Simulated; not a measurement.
# La2N2, a composed functional: a self-consistent calculation at fixed positions

Program: an electronic-structure code (development build), plane waves with its own PAW datasets. The cell is strained, with displaced atoms. It was generated, and needn't be a real material.

## Input

Lengths are in Å, energies in eV and positions fractional. Keys for the starting density, mixing and convergence are left out.

```yaml
crystal:
  lattice:
    - [-2.537127, 5.194121, 2.594871]
    - [2.554668, 0.009211, 2.593989]
    - [2.576243, 2.622801, -0.012364]
  atoms:
    - { symbol: La, position: [0.000199, 0.08633, 0.940784] }
    - { symbol: La, position: [0.499788, 0.490553, 0.995176] }
    - { symbol: "N", position: [0.240445, 0.795778, 0.417137] }
    - { symbol: "N", position: [0.699871, 0.188634, 0.548462] }
kpoints:
  mp_grid: { grid: [2, 4, 4], shift: [0, 0, 0] }
magnetization:
  spin_polarized: false
scf:
  occupations: { method: fermi_dirac }
hamiltonian:
  pseudopotentials: { kind: paw }
  xc:
    exchange: pbe
    correlation: pbe
    exx: { coeff: 0.442, omega: 0.15 }
basis:
  ecutwfc: 420
```

## Result

The hybrid ran on the mesh above. Its free energy and density were then corrected to a 3×6×6 mesh, by adding the change that a PBE run showed between the two meshes.

- Free energy: -13288.8186 eV per cell, -3322.2046 eV per atom (its zero depends on the PAW datasets)
- Valence electrons: 32
- k-points at the start of the run: 20
- Spin: not polarised

Electrons near each atom are the smooth valence density's integral over a sphere (radii in Å: La 1.40, N 1.02). The spheres may overlap, only waves up to 11 Å⁻¹ are summed, and the values aren't ionic charges.

| Atom | Electrons |
|---|---|
| La 1 | 8.24 |
| La 2 | 8.36 |
| N 3 | 4.86 |
| N 4 | 4.88 |

Long-wave Fourier components of the smooth valence density, as its integral over the cell times exp(-iG·r), in electrons:

| h k l | d, Å | Re | Im |
|---|---|---|---|
| 1 0 0 | 5.957 | -1.26 | -0.24 |
| 1 0 1 | 3.154 | -2.39 | 0.81 |
| 0 1 0 | 3.129 | 1.85 | -2.36 |
| 0 1 1 | 3.102 | 0.50 | -1.02 |
| 0 0 1 | 3.011 | 1.26 | 0.87 |
| 1 1 1 | 2.992 | 1.23 | -2.76 |
| 2 0 0 | 2.979 | 1.54 | -2.56 |
| 1 -1 0 | 2.978 | 0.50 | 0.86 |
| 2 0 1 | 2.607 | 11.5 | 4.14 |
| 1 1 0 | 2.600 | 11.1 | -0.02 |
| 1 -1 -1 | 2.561 | 11.9 | 0.43 |
| 2 1 1 | 2.385 | 0.78 | -0.18 |
| 1 0 -1 | 2.381 | 2.57 | -0.62 |
| 2 -1 0 | 2.359 | -0.78 | 1.26 |

This state isn't known to be the ground state.
